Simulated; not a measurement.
# Sn2Zr6, a composed functional: a self-consistent calculation at fixed positions

Program: an electronic-structure code (development build), plane waves with its own PAW datasets. The cell is a crystal's, with a point defect. It was generated, and needn't be a real material.

## Input

Lengths are in Å, energies in eV and positions fractional. Keys for the starting density, mixing and convergence are left out.

```yaml
crystal:
  lattice:
    - [5.87225, -0.051267, -0.0818]
    - [-0.051267, 5.659128, -0.002082]
    - [-0.0818, -0.002082, 5.86811]
  atoms:
    - { symbol: Sn, position: [0.001795, 0.987153, 0.01387] }
    - { symbol: Zr, position: [0.470111, 0.520089, 0.482168] }
    - { symbol: Zr, position: [0.258671, 0.029328, 0.513505] }
    - { symbol: Zr, position: [0.497512, 0.750257, 0.981774] }
    - { symbol: Zr, position: [0.739247, 0.001785, 0.499487] }
    - { symbol: Zr, position: [0.505704, 0.264226, 0.98165] }
    - { symbol: Sn, position: [0.005039, 0.491548, 0.742518] }
    - { symbol: Zr, position: [0.01935, 0.50463, 0.253774] }
kpoints:
  mp_grid: { grid: [3, 3, 3], shift: [0.0, 0.0, 0.0] }
magnetization:
  spin_polarized: false
scf:
  occupations: { method: fermi_dirac, width: 0.0155 }
  lower_state_search: "off"
hamiltonian:
  pseudopotentials: { kind: paw }
  xc: { exchange: r2scan, correlation: pbesol }
basis:
  ecutwfc: 500
```

## Result

- Free energy: -37308.0782 eV per cell, -4663.5098 eV per atom (its zero depends on the PAW datasets)
- Energy extrapolated to zero smearing: -37308.0751 eV per cell
- Valence electrons: 100
- k-points at the start of the run: 14
- Spin: not polarised

Electrons near each atom are the smooth valence density's integral over a sphere (radii in Å: Sn 1.40, Zr 1.40). The spheres may overlap, only waves up to 11 Å⁻¹ are summed, and the values aren't ionic charges.

| Atom | Electrons |
|---|---|
| Sn 1 | 12.34 |
| Zr 2 | 10.01 |
| Zr 3 | 10.00 |
| Zr 4 | 10.01 |
| Zr 5 | 9.94 |
| Zr 6 | 9.99 |
| Sn 7 | 12.31 |
| Zr 8 | 9.93 |

Long-wave Fourier components of the smooth valence density, as its integral over the cell times exp(-iG·r), in electrons:

| h k l | d, Å | Re | Im |
|---|---|---|---|
| 1 0 0 | 5.870 | 3.10 | -3.37 |
| 0 0 1 | 5.866 | 1.27 | 2.92 |
| 0 1 0 | 5.659 | -0.95 | -0.02 |
| 1 0 -1 | 4.208 | 2.67 | 1.22 |
| 1 -1 0 | 4.111 | 0.32 | 3.18 |
| 1 0 1 | 4.093 | 2.36 | 2.02 |
| 0 1 -1 | 4.075 | 1.10 | 3.06 |
| 0 1 1 | 4.070 | 3.26 | -0.16 |
| 1 1 0 | 4.038 | -1.19 | 2.31 |
| 1 -1 -1 | 3.396 | 2.59 | 0.80 |
| 1 1 -1 | 3.358 | 4.03 | 3.96 |
| 1 -1 1 | 3.337 | 3.79 | -6.71 |
| 1 1 1 | 3.296 | 7.62 | -4.03 |
| 2 0 0 | 2.935 | 27.4 | -0.29 |

This state isn't known to be the ground state.
